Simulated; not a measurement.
# N6FeC6Ag3, r2SCAN: a self-consistent calculation at fixed positions

Program: an electronic-structure code (development build), plane waves with its own PAW datasets. The cell matches entry 4124085 of the Crystallography Open Database, at 0.980 times its volume per atom.

## Input

Lengths are in Å, energies in eV and positions fractional. Keys for the starting density, mixing and convergence are left out.

```yaml
crystal:
  lattice:
    - [6.671376, 0.0, 0.0]
    - [-3.335688, 5.777585, 0.0]
    - [0.0, 0.0, 7.468302]
  atoms:
    - { symbol: "N", position: [0.34271, 0.0, 0.26911] }
    - { symbol: "N", position: [0.0, 0.34271, 0.26911] }
    - { symbol: "N", position: [0.65729, 0.65729, 0.26911] }
    - { symbol: "N", position: [0.0, 0.65729, 0.73089] }
    - { symbol: "N", position: [0.65729, 0.0, 0.73089] }
    - { symbol: "N", position: [0.34271, 0.34271, 0.73089] }
    - { symbol: Fe, position: [0.0, 0.0, 0.0] }
    - { symbol: C, position: [0.22468, 0.0, 0.15765] }
    - { symbol: C, position: [0.0, 0.22468, 0.15765] }
    - { symbol: C, position: [0.77532, 0.77532, 0.15765] }
    - { symbol: C, position: [0.0, 0.77532, 0.84235] }
    - { symbol: C, position: [0.77532, 0.0, 0.84235] }
    - { symbol: C, position: [0.22468, 0.22468, 0.84235] }
    - { symbol: Ag, position: [0.5, 0.0, 0.5] }
    - { symbol: Ag, position: [0.0, 0.5, 0.5] }
    - { symbol: Ag, position: [0.5, 0.5, 0.5] }
kpoints:
  mp_grid: { grid: [3, 3, 3], shift: [0.0, 0.0, 0.5] }
magnetization:
  spin_polarized: false
scf:
  occupations: { method: fermi_dirac }
  lower_state_search: "off"
hamiltonian:
  pseudopotentials: { kind: paw }
  xc: r2scan
basis:
  ecutwfc: 500
```

## Result

- Free energy: -31109.6739 eV per cell, -1944.3546 eV per atom (its zero depends on the PAW datasets)
- Energy extrapolated to zero smearing: -31109.5408 eV per cell
- Valence electrons: 127
- k-points at the start of the run: 7
- Spin: not polarised

Electrons near each atom are the smooth valence density's integral over a sphere (radii in Å: N 1.02, Fe 1.40, C 1.06, Ag 1.40). The spheres may overlap, only waves up to 11 Å⁻¹ are summed, and the values aren't ionic charges.

| Atom | Electrons |
|---|---|
| N 1 | 5.43 |
| N 2 | 5.43 |
| N 3 | 5.43 |
| N 4 | 5.43 |
| N 5 | 5.43 |
| N 6 | 5.43 |
| Fe 7 | 17.34 |
| C 8 | 4.69 |
| C 9 | 4.69 |
| C 10 | 4.69 |
| C 11 | 4.69 |
| C 12 | 4.69 |
| C 13 | 4.69 |
| Ag 14 | 18.16 |
| Ag 15 | 18.16 |
| Ag 16 | 18.16 |

Long-wave Fourier components of the smooth valence density, as its integral over the cell times exp(-iG·r), in electrons:

| h k l | d, Å | Re | Im |
|---|---|---|---|
| 0 0 1 | 7.468 | -29.1 | 0.00 |
| 0 1 0 | 5.778 | 5.66 | 0.00 |
| 1 0 0 | 5.778 | 5.66 | 0.00 |
| 1 -1 0 | 5.778 | 5.66 | 0.00 |
| 0 1 1 | 4.570 | 33.8 | 0.00 |
| 0 1 -1 | 4.570 | 33.8 | 0.00 |
| 1 0 1 | 4.570 | 33.8 | 0.00 |
| 1 0 -1 | 4.570 | 33.8 | 0.00 |
| 1 -1 1 | 4.570 | 33.8 | 0.00 |
| 1 -1 -1 | 4.570 | 33.8 | 0.00 |
| 0 0 2 | 3.734 | 26.6 | 0.00 |
| 1 1 0 | 3.336 | -15.3 | 0.00 |
| 1 -2 0 | 3.336 | -15.3 | 0.00 |
| 2 -1 0 | 3.336 | -15.3 | 0.00 |

This state isn't known to be the ground state.
